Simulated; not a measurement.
# Ge2, r2SCAN: a self-consistent calculation at fixed positions

Program: an electronic-structure code (development build), plane waves with its own PAW datasets. The system is an isolated atom, molecule or cluster in a periodic box.

## Input

Lengths are in Å, energies in eV and positions fractional. Keys for the starting density, mixing and convergence are left out.

```yaml
crystal:
  lattice:
    - [12.891768, 0.0, 0.0]
    - [0.0, 9.167368, 0.0]
    - [0.0, 0.0, 13.226229]
  atoms:
    - { symbol: Ge, position: [0.032818, 0.181459, 0.304733] }
    - { symbol: Ge, position: [0.816796, 0.251566, 0.414275] }
kpoints:
  mp_grid: { grid: [1, 1, 1], shift: [0.0, 0.0, 0.0] }
magnetization:
  spin_polarized: false
scf:
  occupations: { method: fermi_dirac }
  lower_state_search: "off"
hamiltonian:
  pseudopotentials: { kind: paw }
  xc: r2scan
basis:
  ecutwfc: 500
```

## Result

- Free energy: -8599.0233 eV per cell, -4299.5116 eV per atom (its zero depends on the PAW datasets)
- Energy extrapolated to zero smearing: -8598.8812 eV per cell
- Valence electrons: 28
- k-points at the start of the run: 1
- Spin: not polarised

Electrons near each atom are the smooth valence density's integral over a sphere (radii in Å: Ge 1.40). The spheres may overlap, only waves up to 11 Å⁻¹ are summed, and the values aren't ionic charges.

| Atom | Electrons |
|---|---|
| Ge 1 | 12.31 |
| Ge 2 | 12.31 |

Long-wave Fourier components of the smooth valence density, as its integral over the cell times exp(-iG·r), in electrons:

| h k l | d, Å | Re | Im |
|---|---|---|---|
| 0 0 1 | 13.226 | -16.3 | -19.8 |
| 1 0 0 | 12.892 | 18.9 | 9.65 |
| 1 0 1 | 9.232 | -5.37 | -24.5 |
| 1 0 -1 | 9.232 | -12.7 | 5.53 |
| 0 1 0 | 9.167 | 5.41 | -25.3 |
| 0 1 1 | 7.535 | -19.4 | 10.1 |
| 0 1 -1 | 7.535 | 16.0 | 20.1 |
| 1 1 0 | 7.471 | 14.7 | -18.0 |
| 1 -1 0 | 7.471 | -4.17 | 15.6 |
| 0 0 2 | 6.613 | -3.79 | 19.2 |
| 1 1 1 | 6.505 | -25.2 | 0.13 |
| 1 1 -1 | 6.505 | 3.49 | 17.2 |
| 1 -1 1 | 6.505 | 19.6 | -8.88 |
| 1 -1 -1 | 6.505 | -4.76 | -6.65 |

This state isn't known to be the ground state.
